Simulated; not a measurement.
# F6LiAgCs2, a composed functional: a self-consistent calculation at fixed positions

Program: an electronic-structure code (development build), plane waves with its own PAW datasets. The cell is a known structure type with other elements put in, then strained and with its atoms displaced. It was generated, and needn't be a real material.

## Input

Lengths are in Å, energies in eV and positions fractional. Keys for the starting density, mixing and convergence are left out.

```yaml
crystal:
  lattice:
    - [0.002257, 4.209953, 4.222769]
    - [4.594674, -0.255342, 4.480368]
    - [4.376589, 4.249467, -0.037257]
  atoms:
    - { symbol: F, position: [0.744551, 0.20948, 0.26925] }
    - { symbol: F, position: [0.254776, 0.803765, 0.200636] }
    - { symbol: F, position: [0.180085, 0.790325, 0.767617] }
    - { symbol: F, position: [0.742997, 0.25788, 0.773441] }
    - { symbol: F, position: [0.231922, 0.168181, 0.825045] }
    - { symbol: F, position: [0.795036, 0.751601, 0.235035] }
    - { symbol: Li, position: [0.514705, 0.496435, 0.501302] }
    - { symbol: Ag, position: [0.984637, 0.980599, 0.023406] }
    - { symbol: Cs, position: [0.278532, 0.241085, 0.211988] }
    - { symbol: Cs, position: [0.733066, 0.753175, 0.802387] }
kpoints:
  mp_grid: { grid: [4, 4, 4], shift: [0.0, 0.0, 0.0] }
magnetization:
  spin_polarized: false
scf:
  occupations: { method: tetrahedron }
  lower_state_search: "off"
hamiltonian:
  pseudopotentials: { kind: paw }
  xc: { exchange: r2scan, correlation: pbesol }
basis:
  ecutwfc: 500
```

## Result

- Free energy: -24081.7634 eV per cell, -2408.1763 eV per atom (its zero depends on the PAW datasets)
- Valence electrons: 82
- k-points at the start of the run: 36
- Spin: not polarised

Electrons near each atom are the smooth valence density's integral over a sphere (radii in Å: F 0.96, Li 1.40, Ag 1.40, Cs 1.40). The spheres may overlap, only waves up to 11 Å⁻¹ are summed, and the values aren't ionic charges.

| Atom | Electrons |
|---|---|
| F 1 | 6.72 |
| F 2 | 6.77 |
| F 3 | 6.75 |
| F 4 | 6.73 |
| F 5 | 6.74 |
| F 6 | 6.77 |
| Li 7 | 2.34 |
| Ag 8 | 18.74 |
| Cs 9 | 6.73 |
| Cs 10 | 6.74 |

Long-wave Fourier components of the smooth valence density, as its integral over the cell times exp(-iG·r), in electrons:

| h k l | d, Å | Re | Im |
|---|---|---|---|
| 0 1 0 | 5.366 | 22.8 | 2.33 |
| 0 0 1 | 5.029 | 23.2 | -2.86 |
| 1 1 1 | 4.964 | 15.0 | 1.40 |
| 1 0 0 | 4.962 | 16.5 | 2.26 |
| 0 1 1 | 4.477 | 20.2 | 0.73 |
| 1 1 0 | 4.359 | 20.2 | 2.08 |
| 1 0 1 | 4.346 | 18.9 | -3.14 |
| 1 2 1 | 3.200 | 11.2 | -4.97 |
| 1 -1 0 | 3.193 | 10.8 | -9.32 |
| 0 1 -1 | 3.184 | 12.7 | 3.97 |
| 1 0 -1 | 3.052 | 10.4 | -2.69 |
| 1 1 2 | 3.049 | 8.53 | -3.79 |
| 2 1 1 | 2.981 | 8.89 | 7.17 |
| 0 2 1 | 2.776 | 6.12 | 2.25 |

This state isn't known to be the ground state.
